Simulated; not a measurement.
# Sc2Fe2O6, r2SCAN +U: a self-consistent calculation at fixed positions

Program: an electronic-structure code (development build), plane waves with its own PAW datasets. The cell matches entry 4122825 of the Crystallography Open Database, at 0.976 times its volume per atom.

## Input

Lengths are in Å, energies in eV and positions fractional. Keys for the starting density, mixing and convergence are left out.

```yaml
crystal:
  lattice:
    - [2.5777855, 1.48828819, 4.60857531]
    - [-2.5777855, 1.48828819, 4.60857531]
    - [0.0, -2.97656646, 4.60857531]
  atoms:
    - { symbol: Sc, position: [0.2105, 0.2105, 0.2105] }
    - { symbol: Sc, position: [0.7105, 0.7105, 0.7105] }
    - { symbol: Fe, position: [0.0, 0.0, 0.0] }
    - { symbol: Fe, position: [0.5, 0.5, 0.5] }
    - { symbol: O, position: [0.1205, 0.3997, 0.7933] }
    - { symbol: O, position: [0.7933, 0.1205, 0.3997] }
    - { symbol: O, position: [0.3997, 0.7933, 0.1205] }
    - { symbol: O, position: [0.2933, 0.8997, 0.6205] }
    - { symbol: O, position: [0.8997, 0.6205, 0.2933] }
    - { symbol: O, position: [0.6205, 0.2933, 0.8997] }
kpoints:
  mp_grid: { grid: [4, 4, 4], shift: [0.0, 0.0, 0.0] }
magnetization:
  spin_polarized: true
scf:
  occupations: { method: fermi_dirac }
hamiltonian:
  pseudopotentials: { kind: paw }
  xc: r2scan
  hubbard:
    projectors: all-electron-ortho-atomic
    sites: [{ species: Fe, l: d, u_eff: 5.31 }]
basis:
  ecutwfc: 500
```

## Result

- Free energy: -16672.4906 eV per cell, -1667.2491 eV per atom (its zero depends on the PAW datasets)
- Energy extrapolated to zero smearing: -16672.4906 eV per cell
- Valence electrons: 90
- k-points at the start of the run: 36 (the crystal's symmetry wasn't imposed)
- Spin: collinear
- Total spin moment of the cell: about 0.0 μB

Electrons near each atom are the smooth valence density's integral over a sphere (radii in Å: Sc 1.40, Fe 1.40, O 0.95). The spheres may overlap, only waves up to 11 Å⁻¹ are summed, and the values aren't ionic charges. The spin moments are the program's own, from other spheres that don't overlap.

| Atom | Electrons | Spin moment, μB |
|---|---|---|
| Sc 1 | 10.15 | 0.01 |
| Sc 2 | 10.15 | -0.01 |
| Fe 3 | 15.75 | 3.99 |
| Fe 4 | 15.75 | -3.99 |
| O 5 | 5.82 | -0.04 |
| O 6 | 5.82 | -0.04 |
| O 7 | 5.82 | -0.04 |
| O 8 | 5.82 | 0.04 |
| O 9 | 5.82 | 0.04 |
| O 10 | 5.82 | 0.04 |

Long-wave Fourier components of the smooth valence density, as its integral over the cell times exp(-iG·r), in electrons:

| h k l | d, Å | Re | Im |
|---|---|---|---|
| 1 1 0 | 3.751 | 13.9 | -10.0 |
| 0 1 1 | 3.751 | 13.9 | -10.0 |
| 1 0 1 | 3.751 | 13.9 | -10.0 |
| 1 2 1 | 2.733 | 24.2 | 9.31 |
| 2 1 1 | 2.733 | 24.2 | 9.31 |
| 1 1 2 | 2.733 | 24.2 | 9.31 |
| 1 -1 0 | 2.578 | 19.5 | 0.00 |
| 0 1 -1 | 2.578 | 19.5 | 0.00 |
| 1 0 -1 | 2.578 | 19.5 | 0.00 |
| 2 2 2 | 2.304 | 2.69 | 5.95 |
| 1 2 0 | 2.250 | 16.4 | -6.90 |
| 2 1 0 | 2.250 | -16.4 | 6.90 |
| 0 2 1 | 2.250 | -16.4 | 6.90 |
| 2 0 1 | 2.250 | 16.4 | -6.90 |

This state isn't known to be the ground state.
